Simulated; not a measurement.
# Ge2Tb2Ti2, r2SCAN +U: a self-consistent calculation at fixed positions

Program: an electronic-structure code (development build), plane waves with its own PAW datasets. The cell is strained, with displaced atoms. It was generated, and needn't be a real material.

## Input

Lengths are in Å, energies in eV and positions fractional. Keys for the starting density, mixing and convergence are left out.

```yaml
crystal:
  lattice:
    - [4.195341, 6.6e-05, -0.000434]
    - [6.6e-05, 4.196859, -4.1e-05]
    - [-0.00082, -7.7e-05, 7.930731]
  atoms:
    - { symbol: Ge, position: [0.241522, 0.297379, 0.293971], spin: 0.0 }
    - { symbol: Ge, position: [0.708919, 0.808155, 0.772333], spin: 0.0 }
    - { symbol: Tb, position: [0.27892, 0.291038, 0.679836], spin: 6.0 }
    - { symbol: Tb, position: [0.696541, 0.765295, 0.332892], spin: 6.0 }
    - { symbol: Ti, position: [0.704895, 0.307575, 0.000273], spin: 1.0 }
    - { symbol: Ti, position: [0.219914, 0.737721, 0.013671], spin: 1.0 }
kpoints:
  mp_grid: { grid: [4, 4, 3], shift: [0.5, 0.5, 0.5] }
magnetization:
  spin_polarized: true
scf:
  occupations: { method: fermi_dirac, width: 0.0188 }
hamiltonian:
  pseudopotentials: { kind: paw }
  xc: r2scan
  hubbard:
    projectors: all-electron-ortho-atomic
    sites:
      - { species: Tb, l: f, u_eff: 4.32 }
      - { species: Ti, l: d, u_eff: 3.23 }
basis:
  ecutwfc: 500
```

## Result

- Free energy: -33526.7595 eV per cell, -5587.7933 eV per atom (its zero depends on the PAW datasets)
- Energy extrapolated to zero smearing: -33526.7591 eV per cell
- Valence electrons: 90
- k-points at the start of the run: 24
- Spin: collinear
- Total spin moment of the cell: about 18.0 μB

Electrons near each atom are the smooth valence density's integral over a sphere (radii in Å: Ge 1.40, Tb 1.40, Ti 1.40). The spheres may overlap, only waves up to 11 Å⁻¹ are summed, and the values aren't ionic charges. The spin moments are the program's own, from other spheres that don't overlap.

| Atom | Electrons | Spin moment, μB |
|---|---|---|
| Ge 1 | 13.09 | -0.15 |
| Ge 2 | 13.18 | -0.14 |
| Tb 3 | 16.68 | 6.26 |
| Tb 4 | 16.71 | 6.25 |
| Ti 5 | 10.76 | 1.71 |
| Ti 6 | 10.74 | 1.75 |

Long-wave Fourier components of the smooth valence density, as its integral over the cell times exp(-iG·r), in electrons:

| h k l | d, Å | Re | Im |
|---|---|---|---|
| 0 0 1 | 7.931 | 4.14 | 0.02 |
| 0 1 0 | 4.197 | -5.45 | 0.73 |
| 1 0 0 | 4.195 | -10.4 | -1.14 |
| 0 0 2 | 3.965 | -18.8 | 8.81 |
| 0 1 -1 | 3.709 | -5.08 | 0.84 |
| 0 1 1 | 3.709 | 2.19 | 6.54 |
| 1 0 -1 | 3.709 | 0.84 | 5.47 |
| 1 0 1 | 3.708 | 2.87 | 1.76 |
| 1 1 0 | 2.967 | -26.0 | 6.88 |
| 1 -1 0 | 2.967 | 25.5 | 9.40 |
| 0 1 -2 | 2.882 | 11.6 | -1.92 |
| 0 1 2 | 2.882 | -17.0 | 3.45 |
| 1 0 -2 | 2.882 | 20.6 | 3.08 |
| 1 0 2 | 2.881 | -11.8 | -1.46 |

This state isn't known to be the ground state. An open f shell has many self-consistent states, and a run often ends in a higher one.
